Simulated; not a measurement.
# Sc5Sb2Fe, r2SCAN: a self-consistent calculation at fixed positions

Program: an electronic-structure code (development build), plane waves with its own PAW datasets. The cell is a crystal's, with a point defect. It was generated, and needn't be a real material.

## Input

Lengths are in Å, energies in eV and positions fractional. Keys for the starting density, mixing and convergence are left out.

```yaml
crystal:
  lattice:
    - [3.82278, 6.560628, 0.008082]
    - [-3.792462, 6.543124, -0.011055]
    - [0.009931, -0.000891, 3.941214]
  atoms:
    - { symbol: Sc, position: [0.771225, 0.998612, 0.048872] }
    - { symbol: Sc, position: [0.991508, 0.233009, 0.005486] }
    - { symbol: Sb, position: [0.34232, 0.308472, 0.980301] }
    - { symbol: Sb, position: [0.653817, 0.671124, 0.984767] }
    - { symbol: Sc, position: [0.593402, 0.391027, 0.490546] }
    - { symbol: Sc, position: [0.414017, 0.016614, 0.541257] }
    - { symbol: Sc, position: [0.019054, 0.590985, 0.510848] }
    - { symbol: Fe, position: [0.999196, 0.011351, 0.440705] }
kpoints:
  mp_grid: { grid: [3, 3, 5], shift: [0.5, 0.5, 0.5] }
magnetization:
  spin_polarized: false
scf:
  occupations: { method: fermi_dirac }
  lower_state_search: "off"
hamiltonian:
  pseudopotentials: { kind: paw }
  xc: r2scan
basis:
  ecutwfc: 500
```

## Result

- Free energy: -28189.3679 eV per cell, -3523.6710 eV per atom (its zero depends on the PAW datasets)
- Energy extrapolated to zero smearing: -28189.2495 eV per cell
- Valence electrons: 101
- k-points at the start of the run: 23
- Spin: not polarised

Electrons near each atom are the smooth valence density's integral over a sphere (radii in Å: Sc 1.40, Sb 1.40, Fe 1.40). The spheres may overlap, only waves up to 11 Å⁻¹ are summed, and the values aren't ionic charges.

| Atom | Electrons |
|---|---|
| Sc 1 | 9.65 |
| Sc 2 | 9.63 |
| Sb 3 | 13.43 |
| Sb 4 | 13.26 |
| Sc 5 | 9.40 |
| Sc 6 | 9.50 |
| Sc 7 | 9.33 |
| Fe 8 | 15.63 |

Long-wave Fourier components of the smooth valence density, as its integral over the cell times exp(-iG·r), in electrons:

| h k l | d, Å | Re | Im |
|---|---|---|---|
| 1 0 0 | 6.597 | 4.32 | 9.19 |
| 0 1 0 | 6.571 | 8.56 | -13.1 |
| 1 1 0 | 6.552 | -2.57 | 0.98 |
| 0 0 1 | 3.941 | 1.71 | -3.01 |
| 1 -1 0 | 3.808 | 24.7 | 0.07 |
| 2 1 0 | 3.796 | 20.8 | 10.8 |
| 1 2 0 | 3.781 | 17.2 | -8.09 |
| 1 0 1 | 3.390 | -6.42 | -0.03 |
| 0 1 -1 | 3.387 | -7.28 | 0.88 |
| 1 1 -1 | 3.378 | -16.7 | 5.80 |
| 1 0 -1 | 3.377 | -13.5 | 14.0 |
| 1 1 1 | 3.377 | -13.0 | -10.9 |
| 0 1 1 | 3.373 | -8.34 | -10.8 |
| 2 0 0 | 3.299 | 17.3 | 0.66 |

This state isn't known to be the ground state.
